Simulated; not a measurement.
# Au24In8, r2SCAN: a self-consistent calculation at fixed positions

Program: an electronic-structure code (development build), plane waves with its own PAW datasets. The cell is disordered. It was generated, and needn't be a real material.

## Input

Lengths are in Å, energies in eV and positions fractional. Keys for the starting density, mixing and convergence are left out.

```yaml
crystal:
  lattice:
    - [9.054894, -0.829732, 1.111541]
    - [0.011283, 8.399703, -1.011049]
    - [-0.44284, 0.11491, 8.02746]
  atoms:
    - { symbol: Au, position: [0.624211, 0.347749, 0.967545] }
    - { symbol: Au, position: [0.919895, 0.925247, 0.03634] }
    - { symbol: Au, position: [0.634674, 0.385585, 0.346682] }
    - { symbol: Au, position: [0.929338, 0.448046, 0.3574] }
    - { symbol: Au, position: [0.893926, 0.134718, 0.42651] }
    - { symbol: Au, position: [0.769745, 0.336014, 0.663801] }
    - { symbol: Au, position: [0.47572, 0.434194, 0.663348] }
    - { symbol: Au, position: [0.516059, 0.659831, 0.021844] }
    - { symbol: In, position: [0.628241, 0.985314, 0.517179] }
    - { symbol: In, position: [0.405744, 0.173212, 0.441858] }
    - { symbol: In, position: [0.453497, 0.133504, 0.765896] }
    - { symbol: In, position: [0.031784, 0.61431, 0.092086] }
    - { symbol: In, position: [0.392259, 0.151138, 0.102377] }
    - { symbol: In, position: [0.166724, 0.342463, 0.545499] }
    - { symbol: In, position: [0.117571, 0.235525, 0.213314] }
    - { symbol: In, position: [0.011836, 0.602412, 0.657078] }
    - { symbol: Au, position: [0.997616, 0.350396, 0.862401] }
    - { symbol: Au, position: [0.267281, 0.502066, 0.906069] }
    - { symbol: Au, position: [0.793565, 0.618001, 0.905373] }
    - { symbol: Au, position: [0.693823, 0.883684, 0.812887] }
    - { symbol: Au, position: [0.960422, 0.792815, 0.384418] }
    - { symbol: Au, position: [0.718997, 0.627269, 0.587648] }
    - { symbol: Au, position: [0.963043, 0.975691, 0.679655] }
    - { symbol: Au, position: [0.16724, 0.112178, 0.889368] }
    - { symbol: Au, position: [0.409612, 0.834564, 0.327436] }
    - { symbol: Au, position: [0.17737, 0.915642, 0.178504] }
    - { symbol: Au, position: [0.268061, 0.532183, 0.244172] }
    - { symbol: Au, position: [0.201697, 0.797019, 0.854736] }
    - { symbol: Au, position: [0.681991, 0.728366, 0.288993] }
    - { symbol: Au, position: [0.305524, 0.645937, 0.566436] }
    - { symbol: Au, position: [0.623394, 0.979932, 0.134908] }
    - { symbol: Au, position: [0.835756, 0.222222, 0.11563] }
kpoints:
  mp_grid: { grid: [2, 2, 3], shift: [0.0, 0.5, 0.0] }
magnetization:
  spin_polarized: false
scf:
  occupations: { method: fermi_dirac, width: 0.0918 }
  lower_state_search: "off"
hamiltonian:
  pseudopotentials: { kind: paw }
  xc: r2scan
basis:
  ecutwfc: 500
```

## Result

- Free energy: -360814.3675 eV per cell, -11275.4490 eV per atom (its zero depends on the PAW datasets)
- Energy extrapolated to zero smearing: -360814.2220 eV per cell
- Valence electrons: 560
- k-points at the start of the run: 6
- Spin: not polarised

Electrons near each atom are the smooth valence density's integral over a sphere (radii in Å: Au 1.40, In 1.40). The spheres may overlap, only waves up to 11 Å⁻¹ are summed, and the values aren't ionic charges.

| Atom | Electrons |
|---|---|
| Au 1 | 17.94 |
| Au 2 | 17.92 |
| Au 3 | 17.88 |
| Au 4 | 18.07 |
| Au 5 | 17.99 |
| Au 6 | 17.98 |
| Au 7 | 18.00 |
| Au 8 | 17.90 |
| In 9 | 11.60 |
| In 10 | 11.67 |
| In 11 | 11.64 |
| In 12 | 11.64 |
| In 13 | 11.68 |
| In 14 | 11.58 |
| In 15 | 11.71 |
| In 16 | 11.63 |
| Au 17 | 18.02 |
| Au 18 | 18.00 |
| Au 19 | 18.04 |
| Au 20 | 17.98 |
| Au 21 | 17.94 |
| Au 22 | 18.05 |
| Au 23 | 17.89 |
| Au 24 | 18.03 |
| Au 25 | 18.01 |
| Au 26 | 18.05 |
| Au 27 | 17.95 |
| Au 28 | 17.97 |
| Au 29 | 17.98 |
| Au 30 | 17.99 |
| Au 31 | 18.00 |
| Au 32 | 18.05 |

Long-wave Fourier components of the smooth valence density, as its integral over the cell times exp(-iG·r), in electrons:

| h k l | d, Å | Re | Im |
|---|---|---|---|
| 1 0 0 | 9.098 | 21.3 | 33.2 |
| 0 1 0 | 8.374 | -24.4 | 12.7 |
| 0 0 1 | 7.984 | 20.0 | -7.68 |
| 1 -1 0 | 6.482 | 6.64 | 10.5 |
| 1 0 1 | 6.172 | 4.18 | -11.2 |
| 0 1 -1 | 6.088 | 10.9 | 25.9 |
| 1 1 0 | 5.883 | 18.0 | -2.04 |
| 1 0 -1 | 5.843 | 7.04 | -21.8 |
| 0 1 1 | 5.512 | 30.4 | -21.8 |
| 1 -1 1 | 5.345 | 23.8 | 21.9 |
| 1 1 -1 | 4.815 | 16.7 | -10.7 |
| 1 -1 -1 | 4.769 | -6.37 | -23.7 |
| 1 1 1 | 4.661 | -12.1 | -0.66 |
| 2 0 0 | 4.549 | -14.9 | -5.04 |

This state isn't known to be the ground state.
